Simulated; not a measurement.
# I4Sc2, Hartree-Fock: a self-consistent calculation at fixed positions

Program: an electronic-structure code (development build), plane waves with its own PAW datasets. The cell is a known structure type with other elements put in, at an estimated volume. It was generated, and needn't be a real material.

## Input

Lengths are in Å, energies in eV and positions fractional. Keys for the starting density, mixing and convergence are left out.

```yaml
crystal:
  lattice:
    - [0.0, 0.0, 6.212767]
    - [6.202473, 0.0, 0.0]
    - [3.101236, 5.824662, -3.106384]
  atoms:
    - { symbol: I, position: [0.11811, 0.1032, 0.23622] }
    - { symbol: I, position: [0.88189, 0.8968, 0.76378] }
    - { symbol: I, position: [0.38189, 0.33942, 0.76378] }
    - { symbol: I, position: [0.61811, 0.66058, 0.23622] }
    - { symbol: Sc, position: [0.25, 0.0, 0.0] }
    - { symbol: Sc, position: [0.75, 0.0, 0.0] }
kpoints:
  mp_grid: { grid: [2, 2, 2], shift: [0, 0, 0] }
magnetization:
  spin_polarized: false
scf:
  occupations: { method: fermi_dirac }
hamiltonian:
  pseudopotentials: { kind: paw }
  xc: hf
basis:
  ecutwfc: 420
```

## Result

The hybrid ran on the mesh above. Its free energy and density were then corrected to a 4×4×3 mesh, by adding the change that a PBE run showed between the two meshes.

- Free energy: -34031.3030 eV per cell, -5671.8838 eV per atom (its zero depends on the PAW datasets)
- Valence electrons: 90
- k-points at the start of the run: 5
- Spin: not polarised

Electrons near each atom are the smooth valence density's integral over a sphere (radii in Å: I 1.40, Sc 1.40). The spheres may overlap, only waves up to 11 Å⁻¹ are summed, and the values aren't ionic charges.

| Atom | Electrons |
|---|---|
| I 1 | 15.36 |
| I 2 | 15.36 |
| I 3 | 15.36 |
| I 4 | 15.36 |
| Sc 5 | 10.06 |
| Sc 6 | 10.06 |

Long-wave Fourier components of the smooth valence density, as its integral over the cell times exp(-iG·r), in electrons:

| h k l | d, Å | Re | Im |
|---|---|---|---|
| 0 0 1 | 5.825 | 23.2 | 0.00 |
| 0 1 0 | 5.475 | 25.3 | 0.00 |
| 0 1 1 | 5.475 | 25.3 | 0.00 |
| 1 -1 -2 | 3.506 | -44.8 | 0.00 |
| 1 1 -1 | 3.506 | 44.8 | 0.00 |
| 1 -1 0 | 3.506 | 44.8 | 0.00 |
| 1 1 1 | 3.506 | -44.8 | 0.00 |
| 0 1 2 | 3.291 | 8.74 | 0.00 |
| 0 1 -1 | 3.291 | 8.74 | 0.00 |
| 2 0 -1 | 3.106 | 29.0 | 0.00 |
| 0 2 1 | 3.101 | -25.9 | 0.00 |
| 0 0 2 | 2.912 | -26.5 | 0.00 |
| 2 0 0 | 2.741 | -8.15 | 0.00 |
| 2 0 -2 | 2.741 | -8.15 | 0.00 |

This state isn't known to be the ground state.
